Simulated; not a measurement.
# NiNaZn3, r2SCAN +U: a self-consistent calculation at fixed positions

Program: an electronic-structure code (development build), plane waves with its own PAW datasets. The cell is a known structure type with other elements put in, at an estimated volume. It was generated, and needn't be a real material.

## Input

Lengths are in Å, energies in eV and positions fractional. Keys for the starting density, mixing and convergence are left out.

```yaml
crystal:
  lattice:
    - [3.922372, 0.0, 0.0]
    - [0.0, 3.922372, 0.0]
    - [0.0, 0.0, 3.922372]
  atoms:
    - { symbol: Ni, position: [0.0, 0.0, 0.0] }
    - { symbol: Na, position: [0.5, 0.5, 0.5] }
    - { symbol: Zn, position: [0.5, 0.0, 0.0] }
    - { symbol: Zn, position: [0.0, 0.5, 0.0] }
    - { symbol: Zn, position: [0.0, 0.0, 0.5] }
kpoints:
  mp_grid: { grid: [5, 5, 5], shift: [0.5, 0.5, 0.5] }
magnetization:
  spin_polarized: false
scf:
  occupations: { method: fermi_dirac }
  lower_state_search: "off"
hamiltonian:
  pseudopotentials: { kind: paw }
  xc: r2scan
  hubbard:
    projectors: all-electron-ortho-atomic
    sites: [{ species: Ni, l: d, u_eff: 4.86 }]
basis:
  ecutwfc: 500
```

## Result

- Free energy: -17304.0377 eV per cell, -3460.8075 eV per atom (its zero depends on the PAW datasets)
- Energy extrapolated to zero smearing: -17304.0236 eV per cell
- Valence electrons: 63
- k-points at the start of the run: 10
- Spin: not polarised

Electrons near each atom are the smooth valence density's integral over a sphere (radii in Å: Ni 1.38, Na 1.40, Zn 1.40). The spheres may overlap, only waves up to 11 Å⁻¹ are summed, and the values aren't ionic charges.

| Atom | Electrons |
|---|---|
| Ni 1 | 20.17 |
| Na 2 | 8.57 |
| Zn 3 | 12.48 |
| Zn 4 | 12.48 |
| Zn 5 | 12.48 |

Eigenvalues of the Hubbard occupation matrices (for one spin):

- Ni 1 3d: 0.94 0.94 0.94 0.94 0.94

Long-wave Fourier components of the smooth valence density, as its integral over the cell times exp(-iG·r), in electrons:

| h k l | d, Å | Re | Im |
|---|---|---|---|
| 0 0 1 | 3.922 | 17.6 | 0.00 |
| 0 1 0 | 3.922 | 17.6 | 0.00 |
| 1 0 0 | 3.922 | 17.6 | 0.00 |
| 0 1 1 | 2.773 | 11.6 | 0.00 |
| 0 1 -1 | 2.773 | 11.6 | 0.00 |
| 1 0 1 | 2.773 | 11.6 | 0.00 |
| 1 0 -1 | 2.773 | 11.6 | 0.00 |
| 1 1 0 | 2.773 | 11.6 | 0.00 |
| 1 -1 0 | 2.773 | 11.6 | 0.00 |
| 1 1 1 | 2.265 | -15.3 | 0.00 |
| 1 1 -1 | 2.265 | -15.3 | 0.00 |
| 1 -1 1 | 2.265 | -15.3 | 0.00 |
| 1 -1 -1 | 2.265 | -15.3 | 0.00 |
| 0 0 2 | 1.961 | 34.3 | 0.00 |

This state isn't known to be the ground state.
